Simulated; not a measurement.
# Pd2SmB2Al3Y3Ge2Ni, r2SCAN: a self-consistent calculation at fixed positions

Program: an electronic-structure code (development build), plane waves with its own PAW datasets. The cell is a stack of two films. It was generated, and needn't be a real material.

## Input

Lengths are in Å, energies in eV and positions fractional. Keys for the starting density, mixing and convergence are left out.

```yaml
crystal:
  lattice:
    - [3.997248, 0.000157, 0.003499]
    - [0.964033, 7.126281, 0.005773]
    - [0.008791, 0.00693, 10.028553]
  atoms:
    - { symbol: Pd, position: [0.107638, 0.638886, 0.181985] }
    - { symbol: Pd, position: [0.471172, 0.813788, 0.046609] }
    - { symbol: Sm, position: [0.268599, 0.218057, 0.125134] }
    - { symbol: B, position: [0.634578, 0.523895, 0.096287] }
    - { symbol: B, position: [0.923429, 0.928517, 0.155529] }
    - { symbol: Al, position: [0.516689, 0.1617, 0.895224] }
    - { symbol: Al, position: [0.514519, 0.692518, 0.739063] }
    - { symbol: Al, position: [0.487419, 0.944808, 0.351644] }
    - { symbol: "Y", position: [0.007863, 0.527289, 0.885736] }
    - { symbol: "Y", position: [0.008655, 0.329625, 0.473798] }
    - { symbol: "Y", position: [0.987903, 0.940805, 0.601909] }
    - { symbol: Ge, position: [0.521996, 0.244761, 0.645434] }
    - { symbol: Ge, position: [0.519046, 0.575495, 0.417936] }
    - { symbol: Ni, position: [0.026457, 0.932512, 0.897794] }
kpoints:
  mp_grid: { grid: [5, 3, 2], shift: [0.5, 0.5, 0.0] }
magnetization:
  spin_polarized: false
scf:
  occupations: { method: fermi_dirac }
  lower_state_search: standard
hamiltonian:
  pseudopotentials: { kind: paw }
  xc: r2scan
basis:
  ecutwfc: 500
```

## Result

- Free energy: -50186.9297 eV per cell, -3584.7807 eV per atom (its zero depends on the PAW datasets)
- Energy extrapolated to zero smearing: -50186.7460 eV per cell
- Valence electrons: 146
- k-points at the start of the run: 16
- Spin: not polarised

Electrons near each atom are the smooth valence density's integral over a sphere (radii in Å: Pd 1.40, Sm 1.40, B 1.15, Al 1.40, Y 1.40, Ge 1.40, Ni 1.38). The spheres may overlap, only waves up to 11 Å⁻¹ are summed, and the values aren't ionic charges.

| Atom | Electrons |
|---|---|
| Pd 1 | 17.46 |
| Pd 2 | 17.55 |
| Sm 3 | 13.85 |
| B 4 | 2.55 |
| B 5 | 2.49 |
| Al 6 | 2.19 |
| Al 7 | 2.03 |
| Al 8 | 1.83 |
| Y 9 | 8.94 |
| Y 10 | 9.08 |
| Y 11 | 8.91 |
| Ge 12 | 13.12 |
| Ge 13 | 12.90 |
| Ni 14 | 17.58 |

Long-wave Fourier components of the smooth valence density, as its integral over the cell times exp(-iG·r), in electrons:

| h k l | d, Å | Re | Im |
|---|---|---|---|
| 0 0 1 | 10.028 | 22.1 | -7.44 |
| 0 1 0 | 7.126 | 0.34 | 13.4 |
| 0 1 1 | 5.813 | 26.8 | 41.7 |
| 0 1 -1 | 5.805 | 3.84 | 4.78 |
| 0 0 2 | 5.014 | 19.6 | -16.5 |
| 0 1 2 | 4.104 | -6.20 | -2.08 |
| 0 1 -2 | 4.098 | 17.8 | 10.4 |
| 1 0 0 | 3.961 | 6.28 | -19.4 |
| 1 0 1 | 3.686 | -1.99 | -9.38 |
| 1 0 -1 | 3.682 | 25.1 | -22.0 |
| 1 1 0 | 3.678 | 8.05 | 6.16 |
| 0 2 0 | 3.563 | -5.92 | 1.43 |
| 1 1 1 | 3.455 | -19.7 | 11.0 |
| 1 1 -1 | 3.451 | -2.11 | -13.3 |

This state isn't known to be the ground state.
